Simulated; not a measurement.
# Se4Y2Ir2, r2SCAN: a self-consistent calculation at fixed positions

Program: an electronic-structure code (development build), plane waves with its own PAW datasets. The cell is a known structure type with other elements put in, then strained and with its atoms displaced. It was generated, and needn't be a real material.

## Input

Lengths are in Å, energies in eV and positions fractional. Keys for the starting density, mixing and convergence are left out.

```yaml
crystal:
  lattice:
    - [1.757262, 3.052242, -0.016023]
    - [-1.806324, 3.080568, -0.044613]
    - [0.126385, -0.154758, 16.261757]
  atoms:
    - { symbol: Se, position: [0.334281, 0.373688, 0.145718] }
    - { symbol: Se, position: [0.716783, 0.684644, 0.640036] }
    - { symbol: Se, position: [0.308673, 0.366913, 0.360307] }
    - { symbol: Se, position: [0.704702, 0.657039, 0.862421] }
    - { symbol: "Y", position: [0.037516, 0.019796, 0.249283] }
    - { symbol: "Y", position: [0.964674, 0.049256, 0.751853] }
    - { symbol: Ir, position: [0.987296, 0.035295, 0.007576] }
    - { symbol: Ir, position: [0.044294, 0.960777, 0.501585] }
kpoints:
  mp_grid: { grid: [6, 6, 2], shift: [0.0, 0.5, 0.0] }
magnetization:
  spin_polarized: false
scf:
  occupations: { method: fermi_dirac, width: 0.0426 }
  lower_state_search: "off"
hamiltonian:
  pseudopotentials: { kind: paw }
  xc: r2scan
basis:
  ecutwfc: 500
```

## Result

- Free energy: -53528.4223 eV per cell, -6691.0528 eV per atom (its zero depends on the PAW datasets)
- Energy extrapolated to zero smearing: -53528.3780 eV per cell
- Valence electrons: 120
- k-points at the start of the run: 36
- Spin: not polarised

Electrons near each atom are the smooth valence density's integral over a sphere (radii in Å: Se 1.40, Y 1.40, Ir 1.40). The spheres may overlap, only waves up to 11 Å⁻¹ are summed, and the values aren't ionic charges.

| Atom | Electrons |
|---|---|
| Se 1 | 15.22 |
| Se 2 | 15.14 |
| Se 3 | 15.15 |
| Se 4 | 15.15 |
| Y 5 | 9.21 |
| Y 6 | 9.15 |
| Ir 7 | 15.36 |
| Ir 8 | 15.35 |

Long-wave Fourier components of the smooth valence density, as its integral over the cell times exp(-iG·r), in electrons:

| h k l | d, Å | Re | Im |
|---|---|---|---|
| 0 0 1 | 16.258 | -0.12 | -1.12 |
| 0 0 2 | 8.129 | 0.15 | -1.32 |
| 0 0 3 | 5.419 | -0.92 | 0.26 |
| 0 0 4 | 4.064 | -8.36 | -0.59 |
| 0 0 5 | 3.252 | 1.47 | -1.33 |
| 0 1 0 | 3.102 | 4.66 | 1.20 |
| 1 1 0 | 3.066 | 6.54 | 1.57 |
| 0 1 -1 | 3.060 | 25.6 | -7.97 |
| 1 0 0 | 3.060 | 15.4 | -0.45 |
| 0 1 1 | 3.034 | -27.4 | -1.52 |
| 1 1 -1 | 3.023 | -23.2 | 3.96 |
| 1 0 1 | 3.009 | -34.9 | 7.27 |
| 1 0 -1 | 3.005 | 33.0 | 1.33 |
| 1 1 1 | 3.002 | 28.1 | -8.53 |

This state isn't known to be the ground state.
